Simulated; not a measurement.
# Zn10Eu2, PBE +U: a self-consistent calculation at fixed positions

Program: an electronic-structure code (development build), plane waves with its own PAW datasets. The cell matches entry 1524047 of the Crystallography Open Database, at 0.992 times its volume per atom.

## Input

Lengths are in Å, energies in eV and positions fractional. Keys for the starting density, mixing and convergence are left out.

```yaml
crystal:
  lattice:
    - [5.42181821, 0.0, 0.0]
    - [-5.42181821, 9.39086437, 0.0]
    - [0.0, 0.0, 4.30394839]
  atoms:
    - { symbol: Zn, position: [0.3333, 0.33335, 0.0] }
    - { symbol: Zn, position: [0.3333, 0.83335, 0.0] }
    - { symbol: Zn, position: [0.6666, 0.16665, 0.0] }
    - { symbol: Zn, position: [0.6666, 0.66665, 0.0] }
    - { symbol: Eu, position: [0.0, 0.0, 0.0], spin: 7.0 }
    - { symbol: Eu, position: [0.0, 0.5, 0.0], spin: -7.0 }
    - { symbol: Zn, position: [0.5, 0.0, 0.5] }
    - { symbol: Zn, position: [0.5, 0.5, 0.5] }
    - { symbol: Zn, position: [0.5, 0.25, 0.5] }
    - { symbol: Zn, position: [0.5, 0.75, 0.5] }
    - { symbol: Zn, position: [0.0, 0.25, 0.5] }
    - { symbol: Zn, position: [0.0, 0.75, 0.5] }
kpoints:
  mp_grid: { grid: [4, 2, 4], shift: [0.0, 0.5, 0.0] }
magnetization:
  spin_polarized: true
scf:
  occupations: { method: cold, width: 0.0807 }
hamiltonian:
  pseudopotentials: { kind: paw }
  xc: pbe
  hubbard:
    projectors: all-electron-ortho-atomic
    sites: [{ species: Eu, l: f, u_eff: 5.75 }]
basis:
  ecutwfc: 420
```

## Result

- Free energy: -50725.7138 eV per cell, -4227.1428 eV per atom (its zero depends on the PAW datasets)
- Energy extrapolated to zero smearing: -50725.7126 eV per cell
- Valence electrons: 154
- k-points at the start of the run: 12
- Spin: collinear
- Total spin moment of the cell: about 0.0 μB

Electrons near each atom are the smooth valence density's integral over a sphere (radii in Å: Zn 1.40, Eu 1.40). The spheres may overlap, only waves up to 11 Å⁻¹ are summed, and the values aren't ionic charges. The spin moments are the program's own, from other spheres that don't overlap.

| Atom | Electrons | Spin moment, μB |
|---|---|---|
| Zn 1 | 11.34 | -0.01 |
| Zn 2 | 11.34 | 0.01 |
| Zn 3 | 11.34 | 0.01 |
| Zn 4 | 11.34 | -0.01 |
| Eu 5 | 14.85 | 6.91 |
| Eu 6 | 14.85 | -6.91 |
| Zn 7 | 11.34 | 0.01 |
| Zn 8 | 11.34 | -0.01 |
| Zn 9 | 11.34 | 0.00 |
| Zn 10 | 11.34 | 0.00 |
| Zn 11 | 11.34 | 0.00 |
| Zn 12 | 11.34 | 0.00 |

Long-wave Fourier components of the smooth valence density, as its integral over the cell times exp(-iG·r), in electrons:

| h k l | d, Å | Re | Im |
|---|---|---|---|
| 1 0 0 | 4.695 | -14.6 | -0.01 |
| 1 -2 0 | 4.695 | -14.6 | -0.01 |
| 0 2 0 | 4.695 | -14.5 | 0.00 |
| 0 0 1 | 4.304 | 5.17 | 0.00 |
| 1 0 1 | 3.173 | 20.5 | -0.01 |
| 1 0 -1 | 3.173 | 20.5 | -0.01 |
| 1 -2 1 | 3.173 | 20.5 | -0.01 |
| 1 -2 -1 | 3.173 | 20.5 | -0.01 |
| 0 2 1 | 3.173 | 20.5 | 0.00 |
| 0 2 -1 | 3.173 | 20.5 | 0.00 |
| 2 -2 0 | 2.711 | 33.6 | 0.02 |
| 1 2 0 | 2.711 | 33.6 | 0.01 |
| 1 -4 0 | 2.711 | 33.6 | 0.01 |
| 2 0 0 | 2.348 | 44.0 | -0.01 |

This state isn't known to be the ground state.
